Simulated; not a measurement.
# Mn3ZnN, RPBE: a self-consistent calculation at fixed positions

Program: an electronic-structure code (development build), plane waves with its own PAW datasets. The cell matches entry 1009051 of the Crystallography Open Database, at 1.046 times its volume per atom.

## Input

Lengths are in Å, energies in eV and positions fractional. Keys for the starting density, mixing and convergence are left out.

```yaml
crystal:
  lattice:
    - [3.961124, 0.0, 0.0]
    - [0.0, 3.961124, 0.0]
    - [0.0, 0.0, 3.961124]
  atoms:
    - { symbol: Mn, position: [0.0, 0.5, 0.5] }
    - { symbol: Mn, position: [0.5, 0.0, 0.5] }
    - { symbol: Mn, position: [0.5, 0.5, 0.0] }
    - { symbol: Zn, position: [0.0, 0.0, 0.0] }
    - { symbol: "N", position: [0.5, 0.5, 0.5] }
kpoints:
  mp_grid: { grid: [5, 5, 5], shift: [0.5, 0.5, 0.5] }
magnetization:
  spin_polarized: false
scf:
  occupations: { method: cold, width: 0.1779 }
  lower_state_search: "off"
hamiltonian:
  pseudopotentials: { kind: paw }
  xc: rpbe
basis:
  ecutwfc: 420
```

## Result

- Free energy: -15419.9941 eV per cell, -3083.9988 eV per atom (its zero depends on the PAW datasets)
- Energy extrapolated to zero smearing: -15419.9796 eV per cell
- Valence electrons: 62
- k-points at the start of the run: 10
- Spin: not polarised

Electrons near each atom are the smooth valence density's integral over a sphere (radii in Å: Mn 1.40, Zn 1.40, N 1.02). The spheres may overlap, only waves up to 11 Å⁻¹ are summed, and the values aren't ionic charges.

| Atom | Electrons |
|---|---|
| Mn 1 | 14.76 |
| Mn 2 | 14.76 |
| Mn 3 | 14.76 |
| Zn 4 | 11.26 |
| N 5 | 5.08 |

Long-wave Fourier components of the smooth valence density, as its integral over the cell times exp(-iG·r), in electrons:

| h k l | d, Å | Re | Im |
|---|---|---|---|
| 0 0 1 | 3.961 | -6.24 | 0.00 |
| 0 1 0 | 3.961 | -6.24 | 0.00 |
| 1 0 0 | 3.961 | -6.24 | 0.00 |
| 0 1 1 | 2.801 | 1.26 | 0.00 |
| 0 1 -1 | 2.801 | 1.26 | 0.00 |
| 1 0 1 | 2.801 | 1.26 | 0.00 |
| 1 0 -1 | 2.801 | 1.26 | 0.00 |
| 1 1 0 | 2.801 | 1.26 | 0.00 |
| 1 -1 0 | 2.801 | 1.26 | 0.00 |
| 1 1 1 | 2.287 | 29.9 | 0.00 |
| 1 1 -1 | 2.287 | 29.9 | 0.00 |
| 1 -1 1 | 2.287 | 29.9 | 0.00 |
| 1 -1 -1 | 2.287 | 29.9 | 0.00 |
| 0 0 2 | 1.981 | 30.6 | 0.00 |

This state isn't known to be the ground state.
